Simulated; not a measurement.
# FeSc2Se4, PBEsol +U: a self-consistent calculation at fixed positions

Program: an electronic-structure code (development build), plane waves with its own PAW datasets. The cell is a known structure type with other elements put in, then strained and with its atoms displaced. It was generated, and needn't be a real material.

## Input

Lengths are in Å, energies in eV and positions fractional. Keys for the starting density, mixing and convergence are left out.

```yaml
crystal:
  lattice:
    - [-0.001246, 3.593046, 0.005742]
    - [6.213386, -0.002158, 0.042918]
    - [-3.139499, 1.787617, -6.197159]
  atoms:
    - { symbol: Fe, position: [0.991791, 0.026609, 0.008119] }
    - { symbol: Sc, position: [0.241916, 0.734101, 0.494645] }
    - { symbol: Sc, position: [0.785545, 0.252356, 0.51708] }
    - { symbol: Se, position: [0.396645, 0.968387, 0.261263] }
    - { symbol: Se, position: [0.625198, 0.053264, 0.764082] }
    - { symbol: Se, position: [0.898149, 0.500683, 0.248303] }
    - { symbol: Se, position: [0.166213, 0.537552, 0.78513] }
kpoints:
  mp_grid: { grid: [5, 3, 3], shift: [0.5, 0.5, 0.5] }
magnetization:
  spin_polarized: false
scf:
  occupations: { method: fermi_dirac }
  lower_state_search: "off"
hamiltonian:
  pseudopotentials: { kind: paw }
  xc: pbesol
  hubbard:
    projectors: all-electron-ortho-atomic
    sites: [{ species: Fe, l: d, u_eff: 3.42 }]
basis:
  ecutwfc: 420
```

## Result

- Free energy: -30373.1784 eV per cell, -4339.0255 eV per atom (its zero depends on the PAW datasets)
- Energy extrapolated to zero smearing: -30373.1707 eV per cell
- Valence electrons: 102
- k-points at the start of the run: 23
- Spin: not polarised

Electrons near each atom are the smooth valence density's integral over a sphere (radii in Å: Fe 1.40, Sc 1.40, Se 1.40). The spheres may overlap, only waves up to 11 Å⁻¹ are summed, and the values aren't ionic charges.

| Atom | Electrons |
|---|---|
| Fe 1 | 15.39 |
| Sc 2 | 9.86 |
| Sc 3 | 9.82 |
| Se 4 | 15.21 |
| Se 5 | 15.21 |
| Se 6 | 15.21 |
| Se 7 | 15.08 |

Eigenvalues of the Hubbard occupation matrices (for one spin):

- Fe 1 3d: 0.25 0.25 0.95 0.98 0.98

Long-wave Fourier components of the smooth valence density, as its integral over the cell times exp(-iG·r), in electrons:

| h k l | d, Å | Re | Im |
|---|---|---|---|
| 0 0 1 | 6.178 | -0.46 | -0.41 |
| 0 1 -1 | 5.578 | 6.78 | -1.75 |
| 0 1 0 | 5.524 | 12.2 | -0.89 |
| 1 0 0 | 3.453 | 11.8 | -1.45 |
| 0 1 -2 | 3.452 | 14.0 | -0.66 |
| 1 0 1 | 3.447 | 12.2 | -3.15 |
| 0 1 1 | 3.414 | 14.7 | -2.39 |
| 1 -1 1 | 3.111 | -2.06 | 3.72 |
| 1 1 0 | 3.109 | -0.08 | 3.85 |
| 0 2 -1 | 3.107 | 10.4 | -0.65 |
| 0 0 2 | 3.089 | -18.9 | 5.97 |
| 0 2 -2 | 2.789 | -39.9 | -4.22 |
| 1 1 -1 | 2.787 | 31.4 | -4.98 |
| 1 -1 2 | 2.783 | 29.3 | -2.79 |

This state isn't known to be the ground state.
